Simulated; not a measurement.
# Sb4AgCe2, PBE: a self-consistent calculation at fixed positions

Program: an electronic-structure code (development build), plane waves with its own PAW datasets. The cell is a crystal's, with a point defect. It was generated, and needn't be a real material.

## Input

Lengths are in Å, energies in eV and positions fractional. Keys for the starting density, mixing and convergence are left out.

```yaml
crystal:
  lattice:
    - [4.373198, -0.00607, -0.029791]
    - [-0.00607, 4.332884, -0.028484]
    - [-0.073192, -0.06998, 10.554596]
  atoms:
    - { symbol: Sb, position: [0.739264, 0.241212, 0.01767] }
    - { symbol: Sb, position: [0.259556, 0.75113, 0.979845] }
    - { symbol: Ag, position: [0.673709, 0.357027, 0.490901] }
    - { symbol: Sb, position: [0.184447, 0.244423, 0.668576] }
    - { symbol: Sb, position: [0.624764, 0.795027, 0.282287] }
    - { symbol: Ce, position: [0.199659, 0.22711, 0.197877] }
    - { symbol: Ce, position: [0.755402, 0.77141, 0.744215] }
kpoints:
  mp_grid: { grid: [4, 4, 2], shift: [0.5, 0.0, 0.0] }
magnetization:
  spin_polarized: false
scf:
  occupations: { method: gaussian, width: 0.0436 }
  lower_state_search: "off"
hamiltonian:
  pseudopotentials: { kind: paw }
  xc: pbe
basis:
  ecutwfc: 420
```

## Result

- Free energy: -46682.4176 eV per cell, -6668.9168 eV per atom (its zero depends on the PAW datasets)
- Energy extrapolated to zero smearing: -46682.4145 eV per cell
- Valence electrons: 103
- k-points at the start of the run: 16
- Spin: not polarised

Electrons near each atom are the smooth valence density's integral over a sphere (radii in Å: Sb 1.40, Ag 1.40, Ce 1.40). The spheres may overlap, only waves up to 11 Å⁻¹ are summed, and the values aren't ionic charges.

| Atom | Electrons |
|---|---|
| Sb 1 | 13.23 |
| Sb 2 | 13.16 |
| Ag 3 | 17.95 |
| Sb 4 | 13.21 |
| Sb 5 | 13.20 |
| Ce 6 | 9.53 |
| Ce 7 | 9.33 |

Long-wave Fourier components of the smooth valence density, as its integral over the cell times exp(-iG·r), in electrons:

| h k l | d, Å | Re | Im |
|---|---|---|---|
| 0 0 1 | 10.553 | 3.27 | -1.80 |
| 0 0 2 | 5.277 | 7.28 | -9.26 |
| 1 0 0 | 4.373 | -9.50 | 11.5 |
| 0 1 0 | 4.333 | -3.27 | -12.5 |
| 1 0 -1 | 4.060 | -1.17 | -22.4 |
| 0 1 -1 | 4.027 | 5.89 | 14.7 |
| 1 0 1 | 4.020 | 12.4 | -2.10 |
| 0 1 1 | 3.990 | 13.0 | 10.1 |
| 0 0 3 | 3.518 | 16.3 | 3.32 |
| 1 0 -2 | 3.390 | 5.37 | 17.0 |
| 0 1 -2 | 3.370 | 6.46 | -14.5 |
| 1 0 2 | 3.344 | -14.5 | 1.21 |
| 0 1 2 | 3.327 | -30.0 | -16.0 |
| 1 -1 0 | 3.082 | -1.35 | 1.11 |

This state isn't known to be the ground state.
